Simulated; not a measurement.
# Ag2, a composed functional: a self-consistent calculation at fixed positions

Program: an electronic-structure code (development build), plane waves with its own PAW datasets. The cell is a known structure type with other elements put in, at an estimated volume. It was generated, and needn't be a real material.

## Input

Lengths are in Å, energies in eV and positions fractional. Keys for the starting density, mixing and convergence are left out.

```yaml
crystal:
  lattice:
    - [1.512096, 2.619026, 0.0]
    - [-1.512096, 2.619026, 0.0]
    - [0.0, 0.0, 4.833745]
  atoms:
    - { symbol: Ag, position: [0.3333, 0.3334, 0.25] }
    - { symbol: Ag, position: [0.6666, 0.6667, 0.75] }
kpoints:
  mp_grid: { grid: [4, 4, 2], shift: [0, 0, 0] }
magnetization:
  spin_polarized: false
scf:
  occupations: { method: fermi_dirac, width: 0.04 }
hamiltonian:
  pseudopotentials: { kind: paw }
  xc: { exchange: pbesol, correlation: pbesol, exx: { coeff: 0.267 } }
basis:
  ecutwfc: 420
```

## Result

The hybrid ran on the mesh above. Its free energy and density were then corrected to a 7×7×4 mesh, by adding the change that a PBEsol run showed between the two meshes.

- Free energy: -15091.2561 eV per cell, -7545.6280 eV per atom (its zero depends on the PAW datasets)
- Valence electrons: 38
- k-points at the start of the run: 14
- Spin: not polarised

Electrons near each atom are the smooth valence density's integral over a sphere (radii in Å: Ag 1.40). The spheres may overlap, only waves up to 11 Å⁻¹ are summed, and the values aren't ionic charges.

| Atom | Electrons |
|---|---|
| Ag 1 | 18.00 |
| Ag 2 | 18.00 |

Long-wave Fourier components of the smooth valence density, as its integral over the cell times exp(-iG·r), in electrons:

| h k l | d, Å | Re | Im |
|---|---|---|---|
| 1 0 0 | 2.619 | -11.3 | 0.00 |
| 0 1 0 | 2.619 | -11.3 | 0.00 |
| 1 1 0 | 2.619 | -11.3 | 0.00 |
| 0 0 2 | 2.417 | -20.9 | 0.00 |
| 1 0 1 | 2.303 | -17.3 | -0.01 |
| 1 0 -1 | 2.303 | 17.3 | 0.01 |
| 0 1 1 | 2.303 | -17.3 | 0.01 |
| 0 1 -1 | 2.303 | 17.3 | -0.01 |
| 1 1 1 | 2.303 | 17.3 | 0.00 |
| 1 1 -1 | 2.303 | -17.3 | 0.00 |
| 1 0 2 | 1.776 | 7.03 | 0.00 |
| 1 0 -2 | 1.776 | 7.03 | 0.00 |
| 0 1 2 | 1.776 | 7.03 | 0.00 |
| 0 1 -2 | 1.776 | 7.03 | 0.00 |

This state isn't known to be the ground state.
